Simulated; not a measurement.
# Ru4Th2, a composed functional: a self-consistent calculation at fixed positions

Program: an electronic-structure code (development build), plane waves with its own PAW datasets. The cell matches entry 1537794 of the Crystallography Open Database, at 1.018 times its volume per atom.

## Input

Lengths are in Å, energies in eV and positions fractional. Keys for the starting density, mixing and convergence are left out.

```yaml
crystal:
  lattice:
    - [0.0, 3.848358, 3.848358]
    - [3.848358, 0.0, 3.848358]
    - [3.848358, 3.848358, 0.0]
  atoms:
    - { symbol: Ru, position: [0.625, 0.625, 0.625] }
    - { symbol: Ru, position: [0.125, 0.625, 0.625] }
    - { symbol: Ru, position: [0.625, 0.625, 0.125] }
    - { symbol: Ru, position: [0.625, 0.125, 0.625] }
    - { symbol: Th, position: [0.0, 0.0, 0.0] }
    - { symbol: Th, position: [0.25, 0.25, 0.25] }
kpoints:
  mp_grid: { grid: [4, 4, 4], shift: [0.0, 0.0, 0.0] }
magnetization:
  spin_polarized: false
scf:
  occupations: { method: cold, width: 0.065 }
  lower_state_search: "off"
hamiltonian:
  pseudopotentials: { kind: paw }
  xc: { exchange: r2scan, correlation: pbesol }
basis:
  ecutwfc: 500
```

## Result

- Free energy: -50115.3670 eV per cell, -8352.5612 eV per atom (its zero depends on the PAW datasets)
- Energy extrapolated to zero smearing: -50115.3642 eV per cell
- Valence electrons: 88
- k-points at the start of the run: 8
- Spin: not polarised

Electrons near each atom are the smooth valence density's integral over a sphere (radii in Å: Ru 1.40, Th 1.40). The spheres may overlap, only waves up to 11 Å⁻¹ are summed, and the values aren't ionic charges.

| Atom | Electrons |
|---|---|
| Ru 1 | 15.26 |
| Ru 2 | 15.26 |
| Ru 3 | 15.26 |
| Ru 4 | 15.26 |
| Th 5 | 8.68 |
| Th 6 | 8.68 |

Long-wave Fourier components of the smooth valence density, as its integral over the cell times exp(-iG·r), in electrons:

| h k l | d, Å | Re | Im |
|---|---|---|---|
| 0 1 0 | 4.444 | -10.9 | 10.9 |
| 1 0 0 | 4.444 | -10.9 | 10.9 |
| 0 0 1 | 4.444 | -10.9 | 10.9 |
| 1 1 1 | 4.444 | -10.9 | -10.9 |
| 1 2 1 | 2.721 | 5.94 | 0.00 |
| 1 -1 0 | 2.721 | 5.94 | 0.00 |
| 2 1 1 | 2.721 | 5.94 | 0.00 |
| 0 1 -1 | 2.721 | 5.94 | 0.00 |
| 1 0 -1 | 2.721 | 5.94 | 0.00 |
| 1 1 2 | 2.721 | 5.94 | 0.00 |
| 0 2 1 | 2.321 | 12.2 | 12.2 |
| 1 1 -1 | 2.321 | 12.2 | -12.2 |
| 1 2 0 | 2.321 | 12.2 | 12.2 |
| 1 -1 1 | 2.321 | 12.2 | -12.2 |

This state isn't known to be the ground state.
